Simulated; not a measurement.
# Fe2K2S4, r2SCAN +U: a self-consistent calculation at fixed positions

Program: an electronic-structure code (development build), plane waves with its own PAW datasets. The cell matches entry 1008340 of the Crystallography Open Database, at 1.045 times its volume per atom.

## Input

Lengths are in Å, energies in eV and positions fractional. Keys for the starting density, mixing and convergence are left out.

```yaml
crystal:
  lattice:
    - [3.56550273, 5.68258338, 0.0]
    - [3.56550273, -5.68258338, 0.0]
    - [2.1624358, 0.0, -5.02111871]
  atoms:
    - { symbol: Fe, position: [0.999, 0.001, 0.75] }
    - { symbol: Fe, position: [0.001, 0.999, 0.25] }
    - { symbol: K, position: [0.35, 0.65, 0.75] }
    - { symbol: K, position: [0.65, 0.35, 0.25] }
    - { symbol: S, position: [0.313, 0.083, 0.878] }
    - { symbol: S, position: [0.917, 0.687, 0.622] }
    - { symbol: S, position: [0.687, 0.917, 0.122] }
    - { symbol: S, position: [0.083, 0.313, 0.378] }
kpoints:
  mp_grid: { grid: [3, 3, 4], shift: [0.5, 0.5, 0.0] }
magnetization:
  spin_polarized: true
scf:
  occupations: { method: gaussian, width: 0.0755 }
hamiltonian:
  pseudopotentials: { kind: paw }
  xc: r2scan
  hubbard:
    projectors: all-electron-ortho-atomic
    sites: [{ species: Fe, l: d, u_eff: 2.73 }]
basis:
  ecutwfc: 500
```

## Result

- Free energy: -15685.2890 eV per cell, -1960.6611 eV per atom (its zero depends on the PAW datasets)
- Energy extrapolated to zero smearing: -15685.2890 eV per cell
- Valence electrons: 74
- k-points at the start of the run: 19 (the crystal's symmetry wasn't imposed)
- Spin: collinear
- Total spin moment of the cell: about 0.0 μB

Electrons near each atom are the smooth valence density's integral over a sphere (radii in Å: Fe 1.40, K 1.40, S 1.32). The spheres may overlap, only waves up to 11 Å⁻¹ are summed, and the values aren't ionic charges. The spin moments are the program's own, from other spheres that don't overlap.

| Atom | Electrons | Spin moment, μB |
|---|---|---|
| Fe 1 | 15.57 | 3.59 |
| Fe 2 | 15.57 | -3.59 |
| K 3 | 7.82 | 0.00 |
| K 4 | 7.82 | 0.00 |
| S 5 | 5.38 | 0.03 |
| S 6 | 5.38 | 0.03 |
| S 7 | 5.38 | -0.03 |
| S 8 | 5.38 | -0.03 |

Long-wave Fourier components of the smooth valence density, as its integral over the cell times exp(-iG·r), in electrons:

| h k l | d, Å | Re | Im |
|---|---|---|---|
| 1 -1 0 | 5.683 | 26.3 | 0.00 |
| 0 1 0 | 5.675 | 24.5 | 0.00 |
| 1 0 0 | 5.675 | 24.5 | 0.00 |
| 0 1 1 | 4.629 | -5.36 | 0.00 |
| 1 0 1 | 4.629 | 5.36 | 0.00 |
| 1 -1 1 | 3.763 | -1.61 | 0.00 |
| 1 -1 -1 | 3.763 | 1.61 | 0.00 |
| 1 -2 0 | 3.279 | 31.5 | 0.00 |
| 2 -1 0 | 3.279 | 31.5 | 0.00 |
| 1 1 0 | 3.275 | 24.9 | 0.00 |
| 0 1 -1 | 3.248 | 15.9 | 0.00 |
| 1 0 -1 | 3.248 | -15.9 | 0.00 |
| 1 -2 -1 | 3.034 | 1.35 | 0.00 |
| 2 -1 1 | 3.034 | -1.35 | 0.00 |

This state isn't known to be the ground state.
